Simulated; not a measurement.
# YbSe, LDA: a self-consistent calculation at fixed positions

Program: an electronic-structure code (development build), plane waves with its own PAW datasets. The cell is strained, with displaced atoms. It was generated, and needn't be a real material.

## Input

Lengths are in Å, energies in eV and positions fractional. Keys for the starting density, mixing and convergence are left out.

```yaml
crystal:
  lattice:
    - [-0.021258, 2.872812, 2.849086]
    - [2.803742, -0.017148, 2.844976]
    - [2.841477, 2.906438, -0.054884]
  atoms:
    - { symbol: Yb, position: [0.012219, 0.992153, 0.001588], spin: 1, spin_axis: [1.0, 0.0, 0.0] }
    - { symbol: Se, position: [0.514214, 0.502583, 0.476312] }
kpoints:
  mp_grid: { grid: [5, 5, 5], shift: [0.5, 0.0, 0.5] }
magnetization:
  noncollinear: true
  spin_orbit: false
  spin_spiral: { q: [0.0, 0.0, 0.0] }
scf:
  occupations: { method: cold, width: 0.1123 }
hamiltonian:
  pseudopotentials: { kind: paw }
  xc: lda
basis:
  ecutwfc: 420
```

## Result

- Free energy: -18947.9451 eV per cell, -9473.9725 eV per atom (its zero depends on the PAW datasets)
- Energy extrapolated to zero smearing: -18947.9780 eV per cell
- Valence electrons: 40
- k-points at the start of the run: 63
- Spin: spinor wavefunctions

Electrons near each atom are the smooth valence density's integral over a sphere (radii in Å: Yb 1.40, Se 1.40). The spheres may overlap, only waves up to 11 Å⁻¹ are summed, and the values aren't ionic charges. The spin moments are the program's own, under a smooth weight round each atom that overlaps its neighbours', so an atom can show some of a neighbour's spin and they needn't add up to the total. Each is in the spiral's frame at its atom.

| Atom | Electrons | Spin moment (x, y, z), μB |
|---|---|---|
| Yb 1 | 22.12 | 0.20, 0.00, 0.00 |
| Se 2 | 15.19 | 0.00, 0.00, 0.00 |

Long-wave Fourier components of the smooth valence density, as its integral over the cell times exp(-iG·r), in electrons:

| h k l | d, Å | Re | Im |
|---|---|---|---|
| 0 0 1 | 3.361 | 5.94 | -1.93 |
| 1 0 0 | 3.309 | 5.77 | -0.30 |
| 0 1 0 | 3.301 | 5.76 | 1.05 |
| 1 1 1 | 3.276 | 5.76 | -1.15 |
| 1 0 1 | 2.898 | 26.8 | -0.76 |
| 1 1 0 | 2.874 | 26.6 | -1.56 |
| 0 1 1 | 2.833 | 26.3 | 2.02 |
| 0 1 -1 | 2.059 | 20.2 | -0.59 |
| 1 0 -1 | 2.038 | 19.8 | -2.68 |
| 1 1 2 | 2.031 | 19.9 | 0.93 |
| 2 1 1 | 2.023 | 19.9 | -1.74 |
| 1 -1 0 | 2.020 | 19.8 | -2.09 |
| 1 2 1 | 1.997 | 19.6 | 0.35 |
| 1 0 2 | 1.757 | 3.59 | -2.39 |

This state isn't known to be the ground state.
